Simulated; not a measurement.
# Be3Ta, r2SCANh: a self-consistent calculation at fixed positions

Program: an electronic-structure code (development build), plane waves with its own PAW datasets. The cell is a known structure type with other elements put in, at an estimated volume. It was generated, and needn't be a real material.

## Input

Lengths are in Å, energies in eV and positions fractional. Keys for the starting density, mixing and convergence are left out.

```yaml
crystal:
  lattice:
    - [0.0, 3.431652, 0.0]
    - [3.431652, 0.0, 0.0]
    - [1.715826, 1.715826, -3.528057]
  atoms:
    - { symbol: Be, position: [0.75, 0.25, 0.5] }
    - { symbol: Be, position: [0.25, 0.75, 0.5] }
    - { symbol: Ta, position: [0.0, 0.0, 0.0] }
    - { symbol: Be, position: [0.5, 0.5, 0.0] }
kpoints:
  mp_grid: { grid: [4, 4, 3], shift: [0, 0, 0] }
magnetization:
  spin_polarized: false
scf:
  occupations: { method: fermi_dirac }
hamiltonian:
  pseudopotentials: { kind: paw }
  xc: r2scanh
basis:
  ecutwfc: 500
```

## Result

The hybrid ran on the mesh above. Its free energy and density were then corrected to a 6×6×5 mesh, by adding the change that an r2SCAN run showed between the two meshes.

- Free energy: -10221.3027 eV per cell, -2555.3257 eV per atom (its zero depends on the PAW datasets)
- Valence electrons: 19
- k-points at the start of the run: 17
- Spin: not polarised

Electrons near each atom are the smooth valence density's integral over a sphere (radii in Å: Be 1.31, Ta 1.40). The spheres may overlap, only waves up to 11 Å⁻¹ are summed, and the values aren't ionic charges.

| Atom | Electrons |
|---|---|
| Be 1 | 2.34 |
| Be 2 | 2.34 |
| Ta 3 | 11.57 |
| Be 4 | 2.39 |

Long-wave Fourier components of the smooth valence density, as its integral over the cell times exp(-iG·r), in electrons:

| h k l | d, Å | Re | Im |
|---|---|---|---|
| 0 0 1 | 3.528 | 7.04 | 0.00 |
| 0 1 0 | 3.086 | 6.14 | 0.00 |
| 0 1 1 | 3.086 | 6.14 | 0.00 |
| 1 0 0 | 3.086 | 6.14 | 0.00 |
| 1 0 1 | 3.086 | 6.14 | 0.00 |
| 1 1 1 | 2.426 | 4.53 | 0.00 |
| 1 -1 0 | 2.426 | 4.51 | 0.00 |
| 1 1 0 | 1.999 | 3.54 | 0.00 |
| 1 1 2 | 1.999 | 3.54 | 0.00 |
| 1 -1 1 | 1.999 | 3.53 | 0.00 |
| 1 -1 -1 | 1.999 | 3.53 | 0.00 |
| 0 1 2 | 1.940 | 3.22 | 0.00 |
| 0 1 -1 | 1.940 | 3.22 | 0.00 |
| 1 0 2 | 1.940 | 3.22 | 0.00 |

This state isn't known to be the ground state.
